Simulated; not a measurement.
# Pt4Rh2, r2SCAN: a self-consistent calculation at fixed positions

Program: an electronic-structure code (development build), plane waves with its own PAW datasets. The cell is a known structure type with other elements put in, at an estimated volume. It was generated, and needn't be a real material.

## Input

Lengths are in Å, energies in eV and positions fractional. Keys for the starting density, mixing and convergence are left out.

```yaml
crystal:
  lattice:
    - [0.0, 3.40436165, 3.40436165]
    - [3.40436165, 0.0, 3.40436165]
    - [3.40436165, 3.40436165, 0.0]
  atoms:
    - { symbol: Pt, position: [0.625, 0.625, 0.625] }
    - { symbol: Pt, position: [0.125, 0.625, 0.625] }
    - { symbol: Pt, position: [0.625, 0.625, 0.125] }
    - { symbol: Pt, position: [0.625, 0.125, 0.625] }
    - { symbol: Rh, position: [0.0, 0.0, 0.0] }
    - { symbol: Rh, position: [0.25, 0.25, 0.25] }
kpoints:
  mp_grid: { grid: [5, 5, 5], shift: [0.0, 0.0, 0.0] }
magnetization:
  spin_polarized: false
scf:
  occupations: { method: fermi_dirac }
  lower_state_search: "off"
hamiltonian:
  pseudopotentials: { kind: paw }
  xc: r2scan
basis:
  ecutwfc: 500
```

## Result

- Free energy: -62971.9503 eV per cell, -10495.3250 eV per atom (its zero depends on the PAW datasets)
- Energy extrapolated to zero smearing: -62971.7831 eV per cell
- Valence electrons: 106
- k-points at the start of the run: 10
- Spin: not polarised

Electrons near each atom are the smooth valence density's integral over a sphere (radii in Å: Pt 1.40, Rh 1.40). The spheres may overlap, only waves up to 11 Å⁻¹ are summed, and the values aren't ionic charges.

| Atom | Electrons |
|---|---|
| Pt 1 | 18.01 |
| Pt 2 | 18.01 |
| Pt 3 | 18.01 |
| Pt 4 | 18.01 |
| Rh 5 | 16.31 |
| Rh 6 | 16.31 |

Long-wave Fourier components of the smooth valence density, as its integral over the cell times exp(-iG·r), in electrons:

| h k l | d, Å | Re | Im |
|---|---|---|---|
| 0 0 1 | 3.931 | -5.85 | 5.85 |
| 0 1 0 | 3.931 | -5.85 | 5.85 |
| 1 0 0 | 3.931 | -5.85 | 5.85 |
| 1 1 1 | 3.931 | -5.85 | -5.85 |
| 0 1 -1 | 2.407 | 17.1 | 0.00 |
| 1 0 -1 | 2.407 | 17.1 | 0.00 |
| 1 1 2 | 2.407 | 17.1 | 0.00 |
| 1 -1 0 | 2.407 | 17.1 | 0.00 |
| 1 2 1 | 2.407 | 17.1 | 0.00 |
| 2 1 1 | 2.407 | 17.1 | 0.00 |
| 0 1 2 | 2.053 | 16.4 | 16.4 |
| 0 2 1 | 2.053 | 16.4 | 16.4 |
| 1 0 2 | 2.053 | 16.4 | 16.4 |
| 1 1 -1 | 2.053 | 16.4 | -16.4 |

This state isn't known to be the ground state.
